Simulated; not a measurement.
# Na2C4Au2N4, r2SCAN: a self-consistent calculation at fixed positions

Program: an electronic-structure code (development build), plane waves with its own PAW datasets. The cell is a known structure type with other elements put in, at an estimated volume. It was generated, and needn't be a real material.

## Input

Lengths are in Å, energies in eV and positions fractional. Keys for the starting density, mixing and convergence are left out.

```yaml
crystal:
  lattice:
    - [0.0, 3.717838, 0.0]
    - [3.292943, -1.858919, 0.0]
    - [0.621801, 0.0, -17.371525]
  atoms:
    - { symbol: Na, position: [0.9611, 0.0, 0.25] }
    - { symbol: Na, position: [0.0389, 0.0, 0.75] }
    - { symbol: C, position: [0.8008, 0.3862, 0.8911] }
    - { symbol: C, position: [0.4146, 0.6138, 0.6089] }
    - { symbol: C, position: [0.1992, 0.6138, 0.1089] }
    - { symbol: C, position: [0.5854, 0.3862, 0.3911] }
    - { symbol: Au, position: [0.5, 0.5, 0.5] }
    - { symbol: Au, position: [0.0, 0.5, 0.0] }
    - { symbol: "N", position: [0.693, 0.3216, 0.8282] }
    - { symbol: "N", position: [0.3714, 0.6784, 0.6718] }
    - { symbol: "N", position: [0.307, 0.6784, 0.1718] }
    - { symbol: "N", position: [0.6286, 0.3216, 0.3282] }
kpoints:
  mp_grid: { grid: [6, 6, 1], shift: [0.0, 0.5, 0.0] }
magnetization:
  spin_polarized: false
scf:
  occupations: { method: methfessel_paxton, width: 0.0135 }
  lower_state_search: "off"
hamiltonian:
  pseudopotentials: { kind: paw }
  xc: r2scan
basis:
  ecutwfc: 500
```

## Result

- Free energy: -31851.2870 eV per cell, -2654.2739 eV per atom (its zero depends on the PAW datasets)
- Energy extrapolated to zero smearing: -31851.2870 eV per cell
- Valence electrons: 92
- k-points at the start of the run: 12
- Spin: not polarised

Electrons near each atom are the smooth valence density's integral over a sphere (radii in Å: Na 1.40, C 1.06, Au 1.40, N 1.02). The spheres may overlap, only waves up to 11 Å⁻¹ are summed, and the values aren't ionic charges.

| Atom | Electrons |
|---|---|
| Na 1 | 8.23 |
| Na 2 | 8.23 |
| C 3 | 4.67 |
| C 4 | 4.67 |
| C 5 | 4.67 |
| C 6 | 4.67 |
| Au 7 | 18.01 |
| Au 8 | 18.01 |
| N 9 | 5.36 |
| N 10 | 5.36 |
| N 11 | 5.36 |
| N 12 | 5.36 |

Long-wave Fourier components of the smooth valence density, as the integral over the cell of the density times exp(-iG·r), in electrons:

| h k l | d, Å | Re | Im |
|---|---|---|---|
| 0 0 2 | 8.686 | 11.0 | 0.00 |
| 0 0 4 | 4.343 | 27.5 | 0.00 |
| 0 1 0 | 3.291 | -25.2 | 0.00 |
| 1 0 0 | 3.237 | 3.10 | 0.00 |
| 1 -1 0 | 3.237 | 3.10 | 0.00 |
| 1 0 1 | 3.192 | 30.8 | 0.00 |
| 1 -1 -1 | 3.192 | -30.8 | 0.00 |
| 1 0 -1 | 3.172 | 29.3 | 0.00 |
| 1 -1 1 | 3.172 | -29.3 | 0.00 |
| 0 1 2 | 3.115 | -19.3 | 0.00 |
| 1 0 2 | 3.051 | -25.4 | 0.00 |
| 1 -1 -2 | 3.051 | -25.4 | 0.00 |
| 0 1 -2 | 3.042 | -51.2 | 0.00 |
| 1 0 -2 | 3.016 | 6.40 | 0.00 |

This state isn't known to be the ground state.
